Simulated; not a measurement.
# Sb4S8H4, r2SCAN: a self-consistent calculation at fixed positions

Program: an electronic-structure code (development build), plane waves with its own PAW datasets. The cell is a known structure type with other elements put in, at an estimated volume. It was generated, and needn't be a real material.

## Input

Lengths are in Å, energies in eV and positions fractional. Keys for the starting density, mixing and convergence are left out.

```yaml
crystal:
  lattice:
    - [8.046094, 0.0, 0.0]
    - [0.0, 3.607841, 0.0]
    - [3.880679, 0.0, 10.440681]
  atoms:
    - { symbol: Sb, position: [0.581, 0.241, 0.6113] }
    - { symbol: Sb, position: [0.419, 0.741, 0.3887] }
    - { symbol: Sb, position: [0.1878, 0.246, 0.8875] }
    - { symbol: Sb, position: [0.8122, 0.746, 0.1125] }
    - { symbol: S, position: [0.6053, 0.249, 0.1184] }
    - { symbol: S, position: [0.3947, 0.749, 0.8816] }
    - { symbol: H, position: [0.0538, 0.2377, 0.6449] }
    - { symbol: H, position: [0.9462, 0.7377, 0.3551] }
    - { symbol: S, position: [0.6558, 0.241, 0.3949] }
    - { symbol: S, position: [0.3442, 0.741, 0.6051] }
    - { symbol: H, position: [0.6852, 0.25, 0.8595] }
    - { symbol: H, position: [0.3148, 0.75, 0.1405] }
    - { symbol: S, position: [0.2085, 0.245, 0.3921] }
    - { symbol: S, position: [0.7915, 0.745, 0.6079] }
    - { symbol: S, position: [0.0613, 0.242, 0.1041] }
    - { symbol: S, position: [0.9387, 0.742, 0.8959] }
kpoints:
  mp_grid: { grid: [3, 5, 2], shift: [0.5, 0.0, 0.0] }
magnetization:
  spin_polarized: false
scf:
  occupations: { method: gaussian, width: 0.0237 }
  lower_state_search: "off"
hamiltonian:
  pseudopotentials: { kind: paw }
  xc: r2scan
basis:
  ecutwfc: 500
```

## Result

- Free energy: -33294.7955 eV per cell, -2080.9247 eV per atom (its zero depends on the PAW datasets)
- Energy extrapolated to zero smearing: -33294.7925 eV per cell
- Valence electrons: 112
- k-points at the start of the run: 12
- Spin: not polarised

Electrons near each atom are the smooth valence density's integral over a sphere (radii in Å: Sb 1.40, S 1.32, H 0.66). The spheres may overlap, only waves up to 11 Å⁻¹ are summed, and the values aren't ionic charges.

| Atom | Electrons |
|---|---|
| Sb 1 | 13.27 |
| Sb 2 | 13.27 |
| Sb 3 | 13.28 |
| Sb 4 | 13.28 |
| S 5 | 5.31 |
| S 6 | 5.31 |
| H 7 | 0.42 |
| H 8 | 0.42 |
| S 9 | 5.50 |
| S 10 | 5.50 |
| H 11 | 0.43 |
| H 12 | 0.43 |
| S 13 | 5.23 |
| S 14 | 5.23 |
| S 15 | 5.44 |
| S 16 | 5.44 |

Long-wave Fourier components of the smooth valence density, as its integral over the cell times exp(-iG·r), in electrons:

| h k l | d, Å | Re | Im |
|---|---|---|---|
| 0 0 1 | 10.441 | -0.54 | 0.00 |
| 1 0 0 | 7.542 | -13.9 | 0.00 |
| 1 0 1 | 7.473 | 36.0 | 0.00 |
| 1 0 -1 | 5.300 | 18.5 | 0.00 |
| 1 0 2 | 5.229 | 33.4 | 0.00 |
| 0 0 2 | 5.220 | 14.4 | 0.00 |
| 2 0 1 | 4.023 | -0.26 | 0.00 |
| 2 0 0 | 3.771 | -5.63 | 0.00 |
| 2 0 2 | 3.737 | -5.50 | 0.00 |
| 1 0 -2 | 3.728 | -30.7 | 0.00 |
| 1 0 3 | 3.686 | -3.79 | 0.00 |
| 0 0 3 | 3.480 | -1.32 | 0.00 |
| 0 1 1 | 3.410 | 11.1 | 0.54 |
| 0 1 -1 | 3.410 | -11.1 | -0.54 |

This state isn't known to be the ground state.
